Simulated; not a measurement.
# Sn8O16, r2SCAN +U: a self-consistent calculation at fixed positions

Program: an electronic-structure code (development build), plane waves with its own PAW datasets. The cell is a crystal's, with a point defect. It was generated, and needn't be a real material.

## Input

Lengths are in Å, energies in eV and positions fractional. Keys for the starting density, mixing and convergence are left out.

```yaml
crystal:
  lattice:
    - [4.78335634, 4.78335634, 0.0]
    - [-4.78335634, 4.78335634, 0.0]
    - [0.0, 0.0, 6.31403036]
  atoms:
    - { symbol: Sn, position: [0.0, 0.007027674, 0.00896387] }
    - { symbol: Sn, position: [0.0, 0.007027674, 0.49103613] }
    - { symbol: Sn, position: [0.5, 0.5, 0.0] }
    - { symbol: Sn, position: [0.5, 0.5, 0.5] }
    - { symbol: Sn, position: [0.5, 0.0, 0.25] }
    - { symbol: Sn, position: [0.5, 0.0, 0.75] }
    - { symbol: Sn, position: [0.0, 0.5, 0.25] }
    - { symbol: Sn, position: [0.0, 0.489073429, 0.75] }
    - { symbol: O, position: [0.304, 0.0, 0.0] }
    - { symbol: O, position: [0.304, 0.0, 0.5] }
    - { symbol: O, position: [0.804, 0.5, 0.0] }
    - { symbol: O, position: [0.804, 0.5, 0.5] }
    - { symbol: O, position: [0.696, 0.0, 0.0] }
    - { symbol: O, position: [0.696, 0.0, 0.5] }
    - { symbol: O, position: [0.196, 0.5, 0.0] }
    - { symbol: O, position: [0.196, 0.5, 0.5] }
    - { symbol: O, position: [0.5, 0.696, 0.25] }
    - { symbol: O, position: [0.5, 0.696, 0.75] }
    - { symbol: O, position: [0.0, 0.196, 0.25] }
    - { symbol: O, position: [0.0, 0.196, 0.75] }
    - { symbol: O, position: [0.5, 0.304, 0.25] }
    - { symbol: O, position: [0.5, 0.304, 0.75] }
    - { symbol: O, position: [0.0, 0.804, 0.25] }
    - { symbol: O, position: [0.0, 0.804, 0.75], spin: 1.0 }
kpoints:
  mp_grid: { grid: [3, 3, 3], shift: [0.5, 0.5, 0.0] }
magnetization:
  spin_polarized: true
scf:
  occupations: { method: gaussian, width: 0.0233 }
hamiltonian:
  pseudopotentials: { kind: paw }
  xc: r2scan
  hubbard:
    projectors: all-electron-ortho-atomic
    sites: [{ species: O, l: p, u_eff: 8.56 }]
basis:
  ecutwfc: 500
total_charge: 1
```

## Result

- Free energy: -57372.2195 eV per cell, -2390.5091 eV per atom (its zero depends on the PAW datasets)
- Energy extrapolated to zero smearing: -57372.2195 eV per cell
- Valence electrons: 207
- k-points at the start of the run: 8
- Spin: collinear

Electrons near each atom are the smooth valence density's integral over a sphere (radii in Å: Sn 1.40, O 0.95). The spheres may overlap, only waves up to 11 Å⁻¹ are summed, and the values aren't ionic charges. The spin moments are the program's own, from other spheres that don't overlap.

| Atom | Electrons | Spin moment, μB |
|---|---|---|
| Sn 1 | 12.51 | 0.00 |
| Sn 2 | 12.51 | 0.00 |
| Sn 3 | 12.48 | 0.00 |
| Sn 4 | 12.48 | 0.00 |
| Sn 5 | 12.48 | 0.00 |
| Sn 6 | 12.49 | 0.00 |
| Sn 7 | 12.48 | 0.00 |
| Sn 8 | 12.52 | 0.00 |
| O 9 | 5.90 | 0.01 |
| O 10 | 5.90 | 0.01 |
| O 11 | 5.90 | 0.00 |
| O 12 | 5.90 | 0.00 |
| O 13 | 5.90 | 0.01 |
| O 14 | 5.90 | 0.01 |
| O 15 | 5.90 | 0.00 |
| O 16 | 5.90 | 0.00 |
| O 17 | 5.90 | 0.00 |
| O 18 | 5.91 | 0.00 |
| O 19 | 5.96 | 0.00 |
| O 20 | 5.92 | 0.00 |
| O 21 | 5.90 | 0.00 |
| O 22 | 5.91 | 0.00 |
| O 23 | 5.91 | 0.00 |
| O 24 | 5.57 | 0.87 |

Long-wave Fourier components of the smooth valence density, as its integral over the cell times exp(-iG·r), in electrons:

| h k l | d, Å | Re | Im |
|---|---|---|---|
| 0 1 0 | 6.765 | -0.14 | -2.11 |
| 1 0 0 | 6.765 | -0.36 | 0.00 |
| 0 0 1 | 6.314 | 0.00 | -1.62 |
| 1 1 0 | 4.783 | -0.10 | -1.92 |
| 1 -1 0 | 4.783 | -0.10 | 1.92 |
| 0 1 1 | 4.616 | 1.04 | -1.26 |
| 0 1 -1 | 4.616 | -1.04 | 1.26 |
| 1 0 1 | 4.616 | 0.00 | -1.50 |
| 1 0 -1 | 4.616 | 0.00 | 1.50 |
| 1 1 1 | 3.813 | 0.91 | -1.15 |
| 1 1 -1 | 3.813 | -0.91 | 1.15 |
| 1 -1 1 | 3.813 | -0.91 | -1.15 |
| 1 -1 -1 | 3.813 | 0.91 | 1.15 |
| 0 2 0 | 3.382 | 78.1 | -0.60 |

This state isn't known to be the ground state.
